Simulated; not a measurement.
# Cs2Hg2F6, r2SCAN: a self-consistent calculation at fixed positions

Program: an electronic-structure code (development build), plane waves with its own PAW datasets. The cell is strained, with displaced atoms. It was generated, and needn't be a real material.

## Input

Lengths are in Å, energies in eV and positions fractional. Keys for the starting density, mixing and convergence are left out.

```yaml
crystal:
  lattice:
    - [9.243854, -0.00485, 0.023649]
    - [-0.002425, 4.576316, 0.001896]
    - [0.011824, 0.001896, 4.555278]
  atoms:
    - { symbol: Cs, position: [0.993809, 0.00026, 0.965464] }
    - { symbol: Cs, position: [0.49815, 0.014962, 0.973597] }
    - { symbol: Hg, position: [0.245446, 0.478607, 0.492135] }
    - { symbol: Hg, position: [0.744176, 0.51753, 0.492416] }
    - { symbol: F, position: [0.004571, 0.515137, 0.486965] }
    - { symbol: F, position: [0.508293, 0.507431, 0.499407] }
    - { symbol: F, position: [0.253433, 0.030543, 0.518216] }
    - { symbol: F, position: [0.749411, 0.99578, 0.504099] }
    - { symbol: F, position: [0.239496, 0.504416, 0.997076] }
    - { symbol: F, position: [0.752062, 0.512689, 0.98758] }
kpoints:
  mp_grid: { grid: [2, 4, 4], shift: [0.5, 0.5, 0.5] }
magnetization:
  spin_polarized: false
scf:
  occupations: { method: fermi_dirac }
  lower_state_search: "off"
hamiltonian:
  pseudopotentials: { kind: paw }
  xc: r2scan
basis:
  ecutwfc: 500
```

## Result

- Free energy: -43890.2718 eV per cell, -4389.0272 eV per atom (its zero depends on the PAW datasets)
- Energy extrapolated to zero smearing: -43890.2718 eV per cell
- Valence electrons: 100
- k-points at the start of the run: 16
- Spin: not polarised

Electrons near each atom are the smooth valence density's integral over a sphere (radii in Å: Cs 1.40, Hg 1.40, F 0.96). The spheres may overlap, only waves up to 11 Å⁻¹ are summed, and the values aren't ionic charges.

| Atom | Electrons |
|---|---|
| Cs 1 | 6.69 |
| Cs 2 | 6.68 |
| Hg 3 | 18.46 |
| Hg 4 | 18.41 |
| F 5 | 6.69 |
| F 6 | 6.70 |
| F 7 | 6.72 |
| F 8 | 6.70 |
| F 9 | 6.69 |
| F 10 | 6.70 |

Long-wave Fourier components of the smooth valence density, as the integral over the cell of the density times exp(-iG·r), in electrons:

| h k l | d, Å | Re | Im |
|---|---|---|---|
| 1 0 0 | 9.244 | 0.24 | 0.40 |
| 2 0 0 | 4.622 | -33.8 | -3.01 |
| 0 1 0 | 4.576 | -33.8 | -0.34 |
| 0 0 1 | 4.555 | -34.0 | 1.47 |
| 1 -1 0 | 4.103 | 4.87 | -0.60 |
| 1 1 0 | 4.099 | -5.86 | 0.74 |
| 1 0 1 | 4.094 | 0.86 | -0.32 |
| 1 0 -1 | 4.078 | 0.63 | 0.17 |
| 2 -1 0 | 3.254 | 21.6 | 2.67 |
| 2 0 1 | 3.253 | 21.6 | 2.92 |
| 2 1 0 | 3.250 | 21.9 | 4.92 |
| 2 0 -1 | 3.236 | 21.9 | 1.42 |
| 0 1 1 | 3.230 | 21.7 | 4.03 |
| 0 1 -1 | 3.227 | 21.4 | -2.57 |

This state isn't known to be the ground state.
